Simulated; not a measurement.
# SnAuMn, r2SCAN: a self-consistent calculation at fixed positions

Program: an electronic-structure code (development build), plane waves with its own PAW datasets. The cell is a known structure type with other elements put in, at an estimated volume. It was generated, and needn't be a real material.

## Input

Lengths are in Å, energies in eV and positions fractional. Keys for the starting density, mixing and convergence are left out.

```yaml
crystal:
  lattice:
    - [0.0, 3.236027, 3.236027]
    - [3.236027, 0.0, 3.236027]
    - [3.236027, 3.236027, 0.0]
  atoms:
    - { symbol: Sn, position: [0.0, 0.0, 0.0] }
    - { symbol: Au, position: [0.5, 0.5, 0.5] }
    - { symbol: Mn, position: [0.25, 0.25, 0.25] }
kpoints:
  mp_grid: { grid: [5, 5, 5], shift: [0.0, 0.0, 0.0] }
magnetization:
  spin_polarized: false
scf:
  occupations: { method: gaussian, width: 0.2524 }
  lower_state_search: "off"
hamiltonian:
  pseudopotentials: { kind: paw }
  xc: r2scan
basis:
  ecutwfc: 500
```

## Result

- Free energy: -23103.6411 eV per cell, -7701.2137 eV per atom (its zero depends on the PAW datasets)
- Energy extrapolated to zero smearing: -23103.5338 eV per cell
- Valence electrons: 48
- k-points at the start of the run: 10
- Spin: not polarised

Electrons near each atom are the smooth valence density's integral over a sphere (radii in Å: Sn 1.40, Au 1.40, Mn 1.40). The spheres may overlap, only waves up to 11 Å⁻¹ are summed, and the values aren't ionic charges.

| Atom | Electrons |
|---|---|
| Sn 1 | 12.16 |
| Au 2 | 17.75 |
| Mn 3 | 14.24 |

Long-wave Fourier components of the smooth valence density, as its integral over the cell times exp(-iG·r), in electrons:

| h k l | d, Å | Re | Im |
|---|---|---|---|
| 1 1 1 | 3.737 | -4.19 | 11.6 |
| 0 0 1 | 3.737 | -4.19 | -11.6 |
| 0 1 0 | 3.737 | -4.19 | -11.6 |
| 1 0 0 | 3.737 | -4.19 | -11.6 |
| 0 1 1 | 3.236 | 10.2 | 0.00 |
| 1 0 1 | 3.236 | 10.2 | 0.00 |
| 1 1 0 | 3.236 | 10.2 | 0.00 |
| 1 2 1 | 2.288 | 23.3 | 0.00 |
| 2 1 1 | 2.288 | 23.3 | 0.00 |
| 1 1 2 | 2.288 | 23.3 | 0.00 |
| 1 -1 0 | 2.288 | 23.3 | 0.00 |
| 0 1 -1 | 2.288 | 23.3 | 0.00 |
| 1 0 -1 | 2.288 | 23.3 | 0.00 |
| 0 2 1 | 1.951 | -1.74 | 7.26 |

This state isn't known to be the ground state.
